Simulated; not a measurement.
# Ru2Pr2Si2, PBE: a self-consistent calculation at fixed positions

Program: an electronic-structure code (development build), plane waves with its own PAW datasets. The cell is strained, with displaced atoms. It was generated, and needn't be a real material.

## Input

Lengths are in Å, energies in eV and positions fractional. Keys for the starting density, mixing and convergence are left out.

```yaml
crystal:
  lattice:
    - [4.170168, 0.105645, 0.024021]
    - [0.105645, 4.157573, -0.016257]
    - [0.039424, -0.026681, 7.132531]
  atoms:
    - { symbol: Ru, position: [0.76253, 0.226115, 0.012804] }
    - { symbol: Ru, position: [0.275451, 0.730648, 0.988125] }
    - { symbol: Pr, position: [0.274686, 0.200567, 0.724157] }
    - { symbol: Pr, position: [0.737256, 0.754749, 0.340737] }
    - { symbol: Si, position: [0.310188, 0.310676, 0.166906] }
    - { symbol: Si, position: [0.730445, 0.808196, 0.843034] }
kpoints:
  mp_grid: { grid: [4, 4, 3], shift: [0.5, 0.5, 0.0] }
magnetization:
  spin_polarized: false
scf:
  occupations: { method: fermi_dirac }
  lower_state_search: "off"
hamiltonian:
  pseudopotentials: { kind: paw }
  xc: pbe
basis:
  ecutwfc: 420
```

## Result

- Free energy: -26899.1818 eV per cell, -4483.1970 eV per atom (its zero depends on the PAW datasets)
- Energy extrapolated to zero smearing: -26898.7704 eV per cell
- Valence electrons: 66
- k-points at the start of the run: 24
- Spin: not polarised

Electrons near each atom are the smooth valence density's integral over a sphere (radii in Å: Ru 1.40, Pr 1.40, Si 1.40). The spheres may overlap, only waves up to 11 Å⁻¹ are summed, and the values aren't ionic charges.

| Atom | Electrons |
|---|---|
| Ru 1 | 15.70 |
| Ru 2 | 15.70 |
| Pr 3 | 10.65 |
| Pr 4 | 10.42 |
| Si 5 | 4.12 |
| Si 6 | 4.36 |

Long-wave Fourier components of the smooth valence density, as its integral over the cell times exp(-iG·r), in electrons:

| h k l | d, Å | Re | Im |
|---|---|---|---|
| 0 0 1 | 7.132 | 24.8 | 1.42 |
| 1 0 0 | 4.166 | -4.03 | 0.31 |
| 0 1 0 | 4.154 | 3.06 | 0.42 |
| 1 0 1 | 3.615 | 10.9 | -2.86 |
| 0 1 -1 | 3.602 | -8.19 | -5.43 |
| 1 0 -1 | 3.579 | -12.6 | -1.94 |
| 0 1 1 | 3.577 | 7.96 | 0.26 |
| 0 0 2 | 3.566 | 10.7 | 4.15 |
| 1 1 0 | 3.019 | 6.43 | 0.35 |
| 1 -1 0 | 2.869 | -6.34 | 3.50 |
| 1 1 1 | 2.783 | 21.7 | 0.10 |
| 1 1 -1 | 2.778 | 19.7 | 1.92 |
| 1 0 2 | 2.725 | -4.09 | 2.30 |
| 0 1 -2 | 2.716 | 8.45 | 2.58 |

This state isn't known to be the ground state.
